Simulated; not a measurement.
# Ba3In2Br2O4, r2SCAN: a self-consistent calculation at fixed positions

Program: an electronic-structure code (development build), plane waves with its own PAW datasets. The cell is a crystal's, with a point defect. It was generated, and needn't be a real material.

## Input

Lengths are in Å, energies in eV and positions fractional. Keys for the starting density, mixing and convergence are left out.

```yaml
crystal:
  lattice:
    - [0.010467, 4.237012, 0.03388]
    - [4.140234, 0.010467, 0.082088]
    - [1.825927, 2.020794, -12.963539]
  atoms:
    - { symbol: Ba, position: [0.513899, 0.494118, 0.000931] }
    - { symbol: Ba, position: [0.35184, 0.298415, 0.315929] }
    - { symbol: Ba, position: [0.668422, 0.637788, 0.688514] }
    - { symbol: In, position: [0.090916, 0.026292, 0.839127] }
    - { symbol: In, position: [0.914434, 0.921383, 0.166291] }
    - { symbol: Br, position: [0.211106, 0.221379, 0.587634] }
    - { symbol: Br, position: [0.793832, 0.828809, 0.410328] }
    - { symbol: O, position: [0.60811, 0.080687, 0.809356] }
    - { symbol: O, position: [0.063372, 0.607075, 0.826137] }
    - { symbol: O, position: [0.877319, 0.404369, 0.177126] }
    - { symbol: O, position: [0.020097, 0.012461, 0.999051] }
kpoints:
  mp_grid: { grid: [4, 5, 2], shift: [0.5, 0.0, 0.0] }
magnetization:
  spin_polarized: false
scf:
  occupations: { method: fermi_dirac }
  lower_state_search: "off"
hamiltonian:
  pseudopotentials: { kind: paw }
  xc: r2scan
basis:
  ecutwfc: 500
```

## Result

- Free energy: -36988.9601 eV per cell, -3362.6327 eV per atom (its zero depends on the PAW datasets)
- Energy extrapolated to zero smearing: -36988.9448 eV per cell
- Valence electrons: 94
- k-points at the start of the run: 20
- Spin: not polarised

Electrons near each atom are the smooth valence density's integral over a sphere (radii in Å: Ba 1.40, In 1.40, Br 1.40, O 0.95). The spheres may overlap, only waves up to 11 Å⁻¹ are summed, and the values aren't ionic charges.

| Atom | Electrons |
|---|---|
| Ba 1 | 7.33 |
| Ba 2 | 7.42 |
| Ba 3 | 7.44 |
| In 4 | 12.14 |
| In 5 | 11.67 |
| Br 6 | 6.19 |
| Br 7 | 6.20 |
| O 8 | 5.70 |
| O 9 | 5.83 |
| O 10 | 5.70 |
| O 11 | 5.68 |

Long-wave Fourier components of the smooth valence density, as its integral over the cell times exp(-iG·r), in electrons:

| h k l | d, Å | Re | Im |
|---|---|---|---|
| 0 0 1 | 13.013 | 17.1 | 5.27 |
| 0 0 2 | 6.506 | -13.7 | 4.64 |
| 0 0 3 | 4.338 | -12.2 | -1.38 |
| 1 0 0 | 4.192 | 16.8 | 4.89 |
| 1 0 1 | 4.171 | 17.6 | -1.33 |
| 0 1 0 | 4.111 | 11.4 | -1.36 |
| 0 1 1 | 4.062 | 4.30 | 3.67 |
| 1 0 -1 | 3.831 | 4.20 | 4.05 |
| 0 1 -1 | 3.793 | 8.18 | -1.74 |
| 1 0 2 | 3.783 | 5.16 | -6.19 |
| 0 1 2 | 3.680 | -0.41 | 6.15 |
| 1 0 -2 | 3.311 | -12.2 | -2.37 |
| 0 1 -2 | 3.302 | -1.95 | -5.96 |
| 1 0 3 | 3.261 | -11.1 | -1.34 |

This state isn't known to be the ground state.
